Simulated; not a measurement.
# I6Cs2Te, PBE: a self-consistent calculation at fixed positions

Program: an electronic-structure code (development build), plane waves with its own PAW datasets. The cell is strained, with displaced atoms. It was generated, and needn't be a real material.

## Input

Lengths are in Å, energies in eV and positions fractional. Keys for the starting density, mixing and convergence are left out.

```yaml
crystal:
  lattice:
    - [0.163082, 5.755044, 5.803812]
    - [5.934319, 0.097769, 5.869125]
    - [6.02793, 5.913967, 0.004158]
  atoms:
    - { symbol: I, position: [0.732858, 0.243064, 0.262038] }
    - { symbol: I, position: [0.245853, 0.738137, 0.267363] }
    - { symbol: I, position: [0.242153, 0.750454, 0.760906] }
    - { symbol: I, position: [0.763244, 0.253519, 0.74518] }
    - { symbol: I, position: [0.244024, 0.253072, 0.735998] }
    - { symbol: I, position: [0.729444, 0.745101, 0.274623] }
    - { symbol: Cs, position: [0.253737, 0.260482, 0.23942] }
    - { symbol: Cs, position: [0.747408, 0.765536, 0.743108] }
    - { symbol: Te, position: [0.005015, 0.979817, 0.000282] }
kpoints:
  mp_grid: { grid: [3, 3, 3], shift: [0.0, 0.0, 0.5] }
magnetization:
  spin_polarized: false
scf:
  occupations: { method: cold, width: 0.0209 }
  lower_state_search: "off"
hamiltonian:
  pseudopotentials: { kind: paw }
  xc: pbe
basis:
  ecutwfc: 420
```

## Result

- Free energy: -63406.0733 eV per cell, -7045.1193 eV per atom (its zero depends on the PAW datasets)
- Energy extrapolated to zero smearing: -63406.0733 eV per cell
- Valence electrons: 136
- k-points at the start of the run: 14
- Spin: not polarised

Electrons near each atom are the smooth valence density's integral over a sphere (radii in Å: I 1.40, Cs 1.40, Te 1.40). The spheres may overlap, only waves up to 11 Å⁻¹ are summed, and the values aren't ionic charges.

| Atom | Electrons |
|---|---|
| I 1 | 15.07 |
| I 2 | 15.07 |
| I 3 | 15.10 |
| I 4 | 15.09 |
| I 5 | 15.06 |
| I 6 | 15.06 |
| Cs 7 | 6.67 |
| Cs 8 | 6.68 |
| Te 9 | 13.86 |

Long-wave Fourier components of the smooth valence density, as the integral over the cell of the density times exp(-iG·r), in electrons:

| h k l | d, Å | Re | Im |
|---|---|---|---|
| 1 1 1 | 6.843 | 17.9 | 1.27 |
| 0 0 1 | 6.838 | 8.27 | 0.09 |
| 0 1 0 | 6.692 | 12.5 | 1.61 |
| 1 0 0 | 6.593 | 13.0 | -0.58 |
| 0 1 1 | 5.895 | 29.5 | 2.35 |
| 1 1 0 | 5.834 | 29.4 | 2.59 |
| 1 0 1 | 5.781 | 29.5 | 2.51 |
| 1 1 2 | 4.221 | -4.53 | 5.11 |
| 1 2 1 | 4.172 | -4.53 | -1.72 |
| 0 1 -1 | 4.129 | -4.14 | -0.14 |
| 1 0 -1 | 4.122 | -3.74 | -7.35 |
| 2 1 1 | 4.084 | -4.14 | 1.28 |
| 1 -1 0 | 4.040 | -4.54 | 0.78 |
| 1 2 2 | 3.598 | 12.7 | 2.39 |

This state isn't known to be the ground state.
